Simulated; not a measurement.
# Al3Tm3Ge2Ir, PBE: a self-consistent calculation at fixed positions

Program: an electronic-structure code (development build), plane waves with its own PAW datasets. The cell is disordered. It was generated, and needn't be a real material.

## Input

Lengths are in Å, energies in eV and positions fractional. Keys for the starting density, mixing and convergence are left out.

```yaml
crystal:
  lattice:
    - [5.355271, -0.662939, 0.3094]
    - [-0.603644, 5.462755, 0.266794]
    - [0.208867, -0.342092, 6.310434]
  atoms:
    - { symbol: Al, position: [0.099708, 0.752274, 0.878758] }
    - { symbol: Al, position: [0.769755, 0.276933, 0.102991] }
    - { symbol: Al, position: [0.206631, 0.180981, 0.75096] }
    - { symbol: Tm, position: [0.257153, 0.460191, 0.315932] }
    - { symbol: Tm, position: [0.612323, 0.764973, 0.783686] }
    - { symbol: Tm, position: [0.83798, 0.782871, 0.279941] }
    - { symbol: Ge, position: [0.346127, 0.013833, 0.135743] }
    - { symbol: Ge, position: [0.895398, 0.406742, 0.673915] }
    - { symbol: Ir, position: [0.559424, 0.136342, 0.472074] }
kpoints:
  mp_grid: { grid: [4, 4, 3], shift: [0.5, 0.5, 0.5] }
magnetization:
  spin_polarized: false
scf:
  occupations: { method: fermi_dirac }
  lower_state_search: "off"
hamiltonian:
  pseudopotentials: { kind: paw }
  xc: pbe
basis:
  ecutwfc: 420
```

## Result

- Free energy: -60873.0894 eV per cell, -6763.6766 eV per atom (its zero depends on the PAW datasets)
- Energy extrapolated to zero smearing: -60872.5662 eV per cell
- Valence electrons: 123
- k-points at the start of the run: 24
- Spin: not polarised

Electrons near each atom are the smooth valence density's integral over a sphere (radii in Å: Al 1.40, Tm 1.40, Ge 1.40, Ir 1.40). The spheres may overlap, only waves up to 11 Å⁻¹ are summed, and the values aren't ionic charges.

| Atom | Electrons |
|---|---|
| Al 1 | 2.45 |
| Al 2 | 2.22 |
| Al 3 | 2.23 |
| Tm 4 | 20.99 |
| Tm 5 | 21.01 |
| Tm 6 | 21.04 |
| Ge 7 | 13.28 |
| Ge 8 | 13.28 |
| Ir 9 | 16.07 |

Long-wave Fourier components of the smooth valence density, as its integral over the cell times exp(-iG·r), in electrons:

| h k l | d, Å | Re | Im |
|---|---|---|---|
| 0 0 1 | 6.293 | -16.8 | -17.6 |
| 0 1 0 | 5.357 | -1.45 | 14.2 |
| 1 0 0 | 5.238 | -13.9 | 11.5 |
| 1 -1 0 | 4.262 | 4.19 | 8.42 |
| 1 0 1 | 4.233 | -23.1 | -13.0 |
| 0 1 1 | 4.107 | 8.35 | 10.7 |
| 0 1 -1 | 4.053 | 11.9 | 17.2 |
| 1 0 -1 | 3.847 | 22.2 | 0.33 |
| 1 -1 1 | 3.647 | -3.55 | -17.2 |
| 1 -1 -1 | 3.422 | 18.1 | 9.70 |
| 1 1 0 | 3.380 | -40.8 | 8.89 |
| 0 0 2 | 3.147 | -38.5 | 10.1 |
| 1 1 1 | 3.070 | 42.7 | -15.5 |
| 1 1 -1 | 2.893 | -36.7 | -24.7 |

This state isn't known to be the ground state.
